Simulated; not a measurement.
# Be5Au, PBEsol: a self-consistent calculation at fixed positions

Program: an electronic-structure code (development build), plane waves with its own PAW datasets. The cell is strained, with displaced atoms. It was generated, and needn't be a real material.

## Input

Lengths are in Å, energies in eV and positions fractional. Keys for the starting density, mixing and convergence are left out.

```yaml
crystal:
  lattice:
    - [-0.028505, 3.079556, 3.054241]
    - [3.028228, -0.012338, 3.038075]
    - [3.019066, 3.054228, -0.003177]
  atoms:
    - { symbol: Be, position: [0.620472, 0.588408, 0.644029] }
    - { symbol: Be, position: [0.09602, 0.629784, 0.665638] }
    - { symbol: Be, position: [0.642336, 0.714743, 0.107464] }
    - { symbol: Be, position: [0.733642, 0.095636, 0.577702] }
    - { symbol: Au, position: [0.022503, 0.950006, 0.021044] }
    - { symbol: Be, position: [0.256764, 0.252086, 0.264283] }
kpoints:
  mp_grid: { grid: [5, 5, 5], shift: [0.5, 0.5, 0.5] }
magnetization:
  spin_polarized: false
scf:
  occupations: { method: fermi_dirac }
  lower_state_search: "off"
hamiltonian:
  pseudopotentials: { kind: paw }
  xc: pbesol
basis:
  ecutwfc: 420
```

## Result

- Free energy: -13458.1083 eV per cell, -2243.0181 eV per atom (its zero depends on the PAW datasets)
- Energy extrapolated to zero smearing: -13458.0917 eV per cell
- Valence electrons: 29
- k-points at the start of the run: 63
- Spin: not polarised

Electrons near each atom are the smooth valence density's integral over a sphere (radii in Å: Be 1.31, Au 1.40). The spheres may overlap, only waves up to 11 Å⁻¹ are summed, and the values aren't ionic charges.

| Atom | Electrons |
|---|---|
| Be 1 | 2.36 |
| Be 2 | 2.54 |
| Be 3 | 2.67 |
| Be 4 | 2.55 |
| Au 5 | 18.27 |
| Be 6 | 1.93 |

Long-wave Fourier components of the smooth valence density, as its integral over the cell times exp(-iG·r), in electrons:

| h k l | d, Å | Re | Im |
|---|---|---|---|
| 1 0 0 | 3.552 | 12.6 | -0.93 |
| 0 1 0 | 3.527 | 11.7 | 4.81 |
| 0 0 1 | 3.513 | 11.9 | -1.20 |
| 1 1 1 | 3.508 | 11.5 | 0.81 |
| 1 0 1 | 3.073 | 10.6 | -3.09 |
| 1 1 0 | 3.048 | 11.0 | 2.16 |
| 0 1 1 | 3.038 | 10.9 | 2.10 |
| 1 -1 0 | 2.174 | 7.41 | -3.41 |
| 2 1 1 | 2.168 | 7.97 | -1.14 |
| 0 1 -1 | 2.159 | 7.31 | 3.61 |
| 1 0 -1 | 2.158 | 7.98 | -0.20 |
| 1 1 2 | 2.147 | 8.02 | -0.77 |
| 1 2 1 | 2.145 | 7.38 | 2.46 |
| 2 0 1 | 1.859 | 5.45 | -2.52 |

This state isn't known to be the ground state.
